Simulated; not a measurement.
# Tm2O7SrLi2, r2SCAN: a self-consistent calculation at fixed positions

Program: an electronic-structure code (development build), plane waves with its own PAW datasets. The cell is a known structure type with other elements put in, at an estimated volume. It was generated, and needn't be a real material.

## Input

Lengths are in Å, energies in eV and positions fractional. Keys for the starting density, mixing and convergence are left out.

```yaml
crystal:
  lattice:
    - [0.0, 4.090349, 0.0]
    - [4.090349, 0.0, 0.0]
    - [2.045175, 2.045175, -9.423575]
  atoms:
    - { symbol: Tm, position: [0.38532, 0.38532, 0.22936] }
    - { symbol: Tm, position: [0.61468, 0.61468, 0.77064] }
    - { symbol: O, position: [0.2817, 0.2817, 0.4366] }
    - { symbol: O, position: [0.7183, 0.7183, 0.5634] }
    - { symbol: O, position: [0.6014, 0.1014, 0.7972] }
    - { symbol: O, position: [0.1014, 0.6014, 0.7972] }
    - { symbol: O, position: [0.3986, 0.8986, 0.2028] }
    - { symbol: O, position: [0.8986, 0.3986, 0.2028] }
    - { symbol: Sr, position: [0.0, 0.0, 0.0] }
    - { symbol: O, position: [0.5, 0.5, 0.0] }
    - { symbol: Li, position: [0.75, 0.25, 0.5] }
    - { symbol: Li, position: [0.25, 0.75, 0.5] }
kpoints:
  mp_grid: { grid: [5, 5, 2], shift: [0.5, 0.5, 0.5] }
magnetization:
  spin_polarized: false
scf:
  occupations: { method: fermi_dirac, width: 0.0308 }
  lower_state_search: standard
hamiltonian:
  pseudopotentials: { kind: paw }
  xc: r2scan
basis:
  ecutwfc: 500
```

## Result

- Free energy: -33796.6806 eV per cell, -2816.3901 eV per atom (its zero depends on the PAW datasets)
- Energy extrapolated to zero smearing: -33796.6462 eV per cell
- Valence electrons: 104
- k-points at the start of the run: 15
- Spin: not polarised

Electrons near each atom are the smooth valence density's integral over a sphere (radii in Å: Tm 1.40, O 0.95, Sr 1.40, Li 1.40). The spheres may overlap, only waves up to 11 Å⁻¹ are summed, and the values aren't ionic charges.

| Atom | Electrons |
|---|---|
| Tm 1 | 21.70 |
| Tm 2 | 21.70 |
| O 3 | 5.65 |
| O 4 | 5.65 |
| O 5 | 5.66 |
| O 6 | 5.66 |
| O 7 | 5.66 |
| O 8 | 5.66 |
| Sr 9 | 7.98 |
| O 10 | 5.60 |
| Li 11 | 2.96 |
| Li 12 | 2.96 |

Long-wave Fourier components of the smooth valence density, as its integral over the cell times exp(-iG·r), in electrons:

| h k l | d, Å | Re | Im |
|---|---|---|---|
| 0 0 1 | 9.424 | 11.0 | 0.00 |
| 0 0 2 | 4.712 | -30.3 | 0.00 |
| 0 1 0 | 3.997 | -28.1 | 0.00 |
| 0 1 1 | 3.997 | -28.1 | 0.00 |
| 1 0 0 | 3.997 | -28.1 | 0.00 |
| 1 0 1 | 3.997 | -28.1 | 0.00 |
| 0 1 2 | 3.428 | 24.6 | 0.00 |
| 0 1 -1 | 3.428 | 24.6 | 0.00 |
| 1 0 2 | 3.428 | 24.6 | 0.00 |
| 1 0 -1 | 3.428 | 24.6 | 0.00 |
| 0 0 3 | 3.141 | -24.3 | 0.00 |
| 1 1 1 | 2.892 | 27.0 | 0.00 |
| 1 -1 0 | 2.892 | 27.0 | 0.00 |
| 0 1 3 | 2.772 | 19.3 | 0.00 |

This state isn't known to be the ground state.
